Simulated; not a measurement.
# Cr4S8Fe2, a composed functional: a self-consistent calculation at fixed positions

Program: an electronic-structure code (development build), plane waves with its own PAW datasets. The cell is a known structure type with other elements put in, then strained and with its atoms displaced. It was generated, and needn't be a real material.

## Input

Lengths are in Å, energies in eV and positions fractional. Keys for the starting density, mixing and convergence are left out.

```yaml
crystal:
  lattice:
    - [0.024903, 4.850731, 4.998695]
    - [4.907861, -0.014785, 5.038383]
    - [4.821289, 4.803847, 0.071787]
  atoms:
    - { symbol: Cr, position: [0.635466, 0.621972, 0.651341] }
    - { symbol: Cr, position: [0.136983, 0.619529, 0.6144] }
    - { symbol: Cr, position: [0.642795, 0.605829, 0.115669] }
    - { symbol: Cr, position: [0.62016, 0.09994, 0.630263] }
    - { symbol: S, position: [0.404048, 0.364214, 0.416007] }
    - { symbol: S, position: [0.421534, 0.877761, 0.879538] }
    - { symbol: S, position: [0.401158, 0.352182, 0.861884] }
    - { symbol: S, position: [0.862248, 0.400348, 0.868083] }
    - { symbol: S, position: [0.837116, 0.364482, 0.396082] }
    - { symbol: S, position: [0.840281, 0.870558, 0.85709] }
    - { symbol: S, position: [0.404505, 0.85159, 0.368629] }
    - { symbol: S, position: [0.858095, 0.861678, 0.412623] }
    - { symbol: Fe, position: [0.014186, 0.007819, 0.973133] }
    - { symbol: Fe, position: [0.254944, 0.265074, 0.23544] }
kpoints:
  mp_grid: { grid: [3, 3, 3], shift: [0.5, 0.5, 0.0] }
magnetization:
  spin_polarized: false
scf:
  occupations: { method: fermi_dirac }
  lower_state_search: "off"
hamiltonian:
  pseudopotentials: { kind: paw }
  xc: { exchange: r2scan, correlation: pbe }
basis:
  ecutwfc: 500
```

## Result

- Free energy: -29748.4763 eV per cell, -2124.8912 eV per atom (its zero depends on the PAW datasets)
- Energy extrapolated to zero smearing: -29748.1855 eV per cell
- Valence electrons: 136
- k-points at the start of the run: 14
- Spin: not polarised

Electrons near each atom are the smooth valence density's integral over a sphere (radii in Å: Cr 1.40, S 1.32, Fe 1.40). The spheres may overlap, only waves up to 11 Å⁻¹ are summed, and the values aren't ionic charges.

| Atom | Electrons |
|---|---|
| Cr 1 | 13.61 |
| Cr 2 | 13.48 |
| Cr 3 | 13.86 |
| Cr 4 | 14.41 |
| S 5 | 5.70 |
| S 6 | 5.75 |
| S 7 | 5.60 |
| S 8 | 5.73 |
| S 9 | 5.48 |
| S 10 | 5.62 |
| S 11 | 5.41 |
| S 12 | 5.59 |
| Fe 13 | 15.49 |
| Fe 14 | 15.69 |

Long-wave Fourier components of the smooth valence density, as its integral over the cell times exp(-iG·r), in electrons:

| h k l | d, Å | Re | Im |
|---|---|---|---|
| 0 1 0 | 5.699 | -4.86 | 2.66 |
| 1 1 1 | 5.674 | -3.47 | -11.1 |
| 1 0 0 | 5.639 | -7.66 | 7.35 |
| 0 0 1 | 5.566 | -2.55 | 9.72 |
| 1 1 0 | 4.982 | -4.09 | -0.21 |
| 0 1 1 | 4.851 | -2.86 | 1.64 |
| 1 0 1 | 4.834 | -3.32 | 0.11 |
| 1 2 1 | 3.516 | 25.1 | -0.17 |
| 2 1 1 | 3.481 | 26.4 | 3.22 |
| 0 1 -1 | 3.458 | 24.0 | -5.43 |
| 1 -1 0 | 3.446 | 24.3 | -1.01 |
| 1 0 -1 | 3.437 | 24.6 | -0.38 |
| 1 1 2 | 3.402 | 25.6 | 7.74 |
| 2 2 1 | 3.009 | 22.0 | -24.6 |

This state isn't known to be the ground state.
